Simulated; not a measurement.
# ScRh, LDA: a self-consistent calculation at fixed positions

Program: an electronic-structure code (development build), plane waves with its own PAW datasets. The cell matches entry 2310892 of the Crystallography Open Database, at 1.000 times its volume per atom.

## Input

Lengths are in Å, energies in eV and positions fractional. Keys for the starting density, mixing and convergence are left out.

```yaml
crystal:
  lattice:
    - [3.20383548, 0.0, 0.0]
    - [0.0, 3.20383548, 0.0]
    - [0.0, 0.0, 3.20383548]
  atoms:
    - { symbol: Sc, position: [0.5, 0.5, 0.5] }
    - { symbol: Rh, position: [0.0, 0.0, 0.0] }
kpoints:
  mp_grid: { grid: [6, 6, 6], shift: [0.0, 0.0, 0.0] }
magnetization:
  spin_polarized: false
scf:
  occupations: { method: fermi_dirac }
  lower_state_search: "off"
hamiltonian:
  pseudopotentials: { kind: paw }
  xc: lda
basis:
  ecutwfc: 420
```

## Result

- Free energy: -8369.6285 eV per cell, -4184.8142 eV per atom (its zero depends on the PAW datasets)
- Energy extrapolated to zero smearing: -8369.6038 eV per cell
- Valence electrons: 28
- k-points at the start of the run: 20
- Spin: not polarised

Electrons near each atom are the smooth valence density's integral over a sphere (radii in Å: Sc 1.40, Rh 1.40). The spheres may overlap, only waves up to 11 Å⁻¹ are summed, and the values aren't ionic charges.

| Atom | Electrons |
|---|---|
| Sc 1 | 9.80 |
| Rh 2 | 16.30 |

Long-wave Fourier components of the smooth valence density, as its integral over the cell times exp(-iG·r), in electrons:

| h k l | d, Å | Re | Im |
|---|---|---|---|
| 0 0 1 | 3.204 | 4.62 | 0.00 |
| 0 1 0 | 3.204 | 4.62 | 0.00 |
| 1 0 0 | 3.204 | 4.62 | 0.00 |
| 0 1 1 | 2.265 | 12.7 | 0.00 |
| 0 1 -1 | 2.265 | 12.7 | 0.00 |
| 1 0 1 | 2.265 | 12.7 | 0.00 |
| 1 0 -1 | 2.265 | 12.7 | 0.00 |
| 1 1 0 | 2.265 | 12.7 | 0.00 |
| 1 -1 0 | 2.265 | 12.7 | 0.00 |
| 1 1 1 | 1.850 | 2.17 | 0.00 |
| 1 1 -1 | 1.850 | 2.17 | 0.00 |
| 1 -1 1 | 1.850 | 2.17 | 0.00 |
| 1 -1 -1 | 1.850 | 2.17 | 0.00 |
| 0 0 2 | 1.602 | 7.12 | 0.00 |

This state isn't known to be the ground state.
